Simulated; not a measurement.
# F6Br2, a composed functional: a self-consistent calculation at fixed positions

Program: an electronic-structure code (development build), plane waves with its own PAW datasets. The cell is strained, with displaced atoms. It was generated, and needn't be a real material.

## Input

Lengths are in Å, energies in eV and positions fractional. Keys for the starting density, mixing and convergence are left out.

```yaml
crystal:
  lattice:
    - [2.550558, 3.418678, -0.036093]
    - [2.651782, -3.492327, 0.079468]
    - [-0.054057, 0.104788, -7.008897]
  atoms:
    - { symbol: F, position: [0.114276, 0.874901, 0.028737] }
    - { symbol: F, position: [0.870308, 0.116197, 0.522114] }
    - { symbol: F, position: [0.563076, 0.433362, 0.787172] }
    - { symbol: F, position: [0.429666, 0.534523, 0.281484] }
    - { symbol: F, position: [0.242507, 0.759189, 0.695752] }
    - { symbol: F, position: [0.754321, 0.24339, 0.191308] }
    - { symbol: Br, position: [0.336326, 0.655131, 0.927116] }
    - { symbol: Br, position: [0.65352, 0.346203, 0.436599] }
kpoints:
  mp_grid: { grid: [5, 4, 3], shift: [0.0, 0.0, 0.0] }
magnetization:
  spin_polarized: false
scf:
  occupations: { method: fermi_dirac }
  lower_state_search: "off"
hamiltonian:
  pseudopotentials: { kind: paw }
  xc: { exchange: r2scan, correlation: pbe }
basis:
  ecutwfc: 500
```

## Result

- Free energy: -10431.9937 eV per cell, -1303.9992 eV per atom (its zero depends on the PAW datasets)
- Energy extrapolated to zero smearing: -10431.9937 eV per cell
- Valence electrons: 56
- k-points at the start of the run: 31
- Spin: not polarised

Electrons near each atom are the smooth valence density's integral over a sphere (radii in Å: F 0.96, Br 1.40). The spheres may overlap, only waves up to 11 Å⁻¹ are summed, and the values aren't ionic charges.

| Atom | Electrons |
|---|---|
| F 1 | 6.83 |
| F 2 | 6.82 |
| F 3 | 6.78 |
| F 4 | 6.77 |
| F 5 | 6.71 |
| F 6 | 6.68 |
| Br 7 | 7.44 |
| Br 8 | 7.23 |

Long-wave Fourier components of the smooth valence density, as its integral over the cell times exp(-iG·r), in electrons:

| h k l | d, Å | Re | Im |
|---|---|---|---|
| 0 0 1 | 7.005 | 0.24 | 0.01 |
| 0 1 0 | 4.212 | -6.68 | -0.95 |
| 1 0 0 | 4.099 | -6.21 | 0.05 |
| 0 1 -1 | 3.661 | 8.10 | 7.95 |
| 0 1 1 | 3.561 | -8.59 | 8.27 |
| 1 0 1 | 3.548 | 7.52 | -8.09 |
| 1 0 -1 | 3.528 | -6.84 | -7.62 |
| 0 0 2 | 3.503 | -3.99 | -1.38 |
| 1 -1 0 | 3.453 | -4.72 | -0.96 |
| 1 -1 1 | 3.137 | 4.27 | -8.19 |
| 1 -1 -1 | 3.060 | -4.40 | -6.59 |
| 0 1 -2 | 2.736 | 13.5 | 9.20 |
| 1 0 2 | 2.671 | 13.8 | -7.09 |
| 1 0 -2 | 2.654 | 13.3 | 8.96 |

This state isn't known to be the ground state.
